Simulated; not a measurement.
# Sr2NBr, PBE: a self-consistent calculation at fixed positions

Program: an electronic-structure code (development build), plane waves with its own PAW datasets. The cell matches entry 1528372 of the Crystallography Open Database, at 0.998 times its volume per atom.

## Input

Lengths are in Å, energies in eV and positions fractional. Keys for the starting density, mixing and convergence are left out.

```yaml
crystal:
  lattice:
    - [3.929983, 0.0, 0.0]
    - [-1.964991, 3.403467, 0.0]
    - [0.0, -2.268974, 7.274856]
  atoms:
    - { symbol: Sr, position: [0.2277, 0.4554, 0.6831] }
    - { symbol: Sr, position: [0.7723, 0.5446, 0.3169] }
    - { symbol: "N", position: [0.5, 1.0, 0.5] }
    - { symbol: Br, position: [0.0, 0.0, 0.0] }
kpoints:
  mp_grid: { grid: [5, 6, 3], shift: [0.0, 0.5, 0.0] }
magnetization:
  spin_polarized: false
scf:
  occupations: { method: fermi_dirac }
  lower_state_search: "off"
hamiltonian:
  pseudopotentials: { kind: paw }
  xc: pbe
basis:
  ecutwfc: 420
```

## Result

- Free energy: -10260.7707 eV per cell, -2565.1927 eV per atom (its zero depends on the PAW datasets)
- Energy extrapolated to zero smearing: -10260.7707 eV per cell
- Valence electrons: 32
- k-points at the start of the run: 45
- Spin: not polarised

Electrons near each atom are the smooth valence density's integral over a sphere (radii in Å: Sr 1.40, N 1.02, Br 1.40). The spheres may overlap, only waves up to 11 Å⁻¹ are summed, and the values aren't ionic charges.

| Atom | Electrons |
|---|---|
| Sr 1 | 8.12 |
| Sr 2 | 8.12 |
| N 3 | 4.67 |
| Br 4 | 6.15 |

Long-wave Fourier components of the smooth valence density, as its integral over the cell times exp(-iG·r), in electrons:

| h k l | d, Å | Re | Im |
|---|---|---|---|
| 0 0 1 | 7.275 | -5.82 | 0.00 |
| 0 0 2 | 3.637 | 0.48 | 0.00 |
| 1 -1 0 | 3.363 | 1.01 | 0.00 |
| 1 0 0 | 3.363 | 1.01 | 0.00 |
| 0 1 -1 | 3.363 | 1.01 | 0.00 |
| 1 0 -1 | 3.249 | -2.68 | 0.00 |
| 1 -1 1 | 3.249 | -2.68 | 0.00 |
| 0 1 0 | 3.249 | -2.68 | 0.00 |
| 1 0 1 | 2.888 | 13.7 | 0.00 |
| 1 -1 -1 | 2.888 | 13.7 | 0.00 |
| 0 1 -2 | 2.888 | 13.7 | 0.00 |
| 1 0 -2 | 2.684 | 4.34 | 0.00 |
| 1 -1 2 | 2.684 | 4.34 | 0.00 |
| 0 1 1 | 2.684 | 4.34 | 0.00 |

This state isn't known to be the ground state.
